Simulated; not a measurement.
# As8Sr6, a composed functional: a self-consistent calculation at fixed positions

Program: an electronic-structure code (development build), plane waves with its own PAW datasets. The cell is strained, with displaced atoms. It was generated, and needn't be a real material.

## Input

Lengths are in Å, energies in eV and positions fractional. Keys for the starting density, mixing and convergence are left out.

```yaml
crystal:
  lattice:
    - [-7.563405, 0.027632, 2.996787]
    - [-0.02754, -0.185753, 5.925115]
    - [-0.159046, 8.752899, 2.684239]
  atoms:
    - { symbol: As, position: [0.834332, 0.840019, 0.999346] }
    - { symbol: As, position: [0.174545, 0.661835, 0.013208] }
    - { symbol: As, position: [0.671672, 0.930119, 0.494413] }
    - { symbol: As, position: [0.326813, 0.087074, 0.502909] }
    - { symbol: As, position: [0.335324, 0.395353, 0.843688] }
    - { symbol: As, position: [0.674006, 0.56961, 0.158677] }
    - { symbol: As, position: [0.17528, 0.971183, 0.343761] }
    - { symbol: As, position: [0.830054, 0.49396, 0.657458] }
    - { symbol: Sr, position: [0.998268, 0.247869, 0.998032] }
    - { symbol: Sr, position: [0.503736, 0.497109, 0.503465] }
    - { symbol: Sr, position: [0.495776, 0.13861, 0.16229] }
    - { symbol: Sr, position: [0.505583, 0.799354, 0.834031] }
    - { symbol: Sr, position: [0.003708, 0.875999, 0.667438] }
    - { symbol: Sr, position: [0.991941, 0.564591, 0.336765] }
kpoints:
  mp_grid: { grid: [3, 4, 2], shift: [0.5, 0.5, 0.5] }
magnetization:
  spin_polarized: false
scf:
  occupations: { method: fermi_dirac, width: 0.0236 }
  lower_state_search: "off"
hamiltonian:
  pseudopotentials: { kind: paw }
  xc: { exchange: rpw86, correlation: vwn5 }
basis:
  ecutwfc: 420
```

## Result

- Free energy: -61171.9510 eV per cell, -4369.4251 eV per atom (its zero depends on the PAW datasets)
- Energy extrapolated to zero smearing: -61171.9510 eV per cell
- Valence electrons: 180
- k-points at the start of the run: 12
- Spin: not polarised

Electrons near each atom are the smooth valence density's integral over a sphere (radii in Å: As 1.40, Sr 1.40). The spheres may overlap, only waves up to 11 Å⁻¹ are summed, and the values aren't ionic charges.

| Atom | Electrons |
|---|---|
| As 1 | 14.19 |
| As 2 | 14.19 |
| As 3 | 14.15 |
| As 4 | 14.18 |
| As 5 | 14.21 |
| As 6 | 14.19 |
| As 7 | 14.21 |
| As 8 | 14.18 |
| Sr 9 | 8.07 |
| Sr 10 | 8.08 |
| Sr 11 | 8.08 |
| Sr 12 | 8.08 |
| Sr 13 | 8.08 |
| Sr 14 | 8.09 |

Long-wave Fourier components of the smooth valence density, as the integral over the cell of the density times exp(-iG·r), in electrons:

| h k l | d, Å | Re | Im |
|---|---|---|---|
| 0 0 1 | 8.829 | -0.03 | -0.90 |
| 1 0 0 | 7.546 | -0.16 | 0.39 |
| 1 0 1 | 5.832 | 10.3 | -0.80 |
| 1 0 -1 | 5.646 | 11.2 | 0.44 |
| 0 1 0 | 5.349 | -1.30 | 22.3 |
| 1 1 0 | 5.348 | -21.3 | 0.28 |
| 1 1 1 | 5.207 | -0.41 | 21.1 |
| 0 1 1 | 5.139 | -20.6 | -1.83 |
| 0 0 2 | 4.415 | 30.0 | -1.43 |
| 0 1 -1 | 4.163 | -24.7 | 21.6 |
| 1 1 -1 | 4.127 | 21.0 | 23.0 |
| 1 1 2 | 3.939 | -20.5 | 22.2 |
| 0 1 2 | 3.880 | 23.1 | 22.3 |
| 1 0 2 | 3.866 | 34.5 | -1.83 |

This state isn't known to be the ground state.
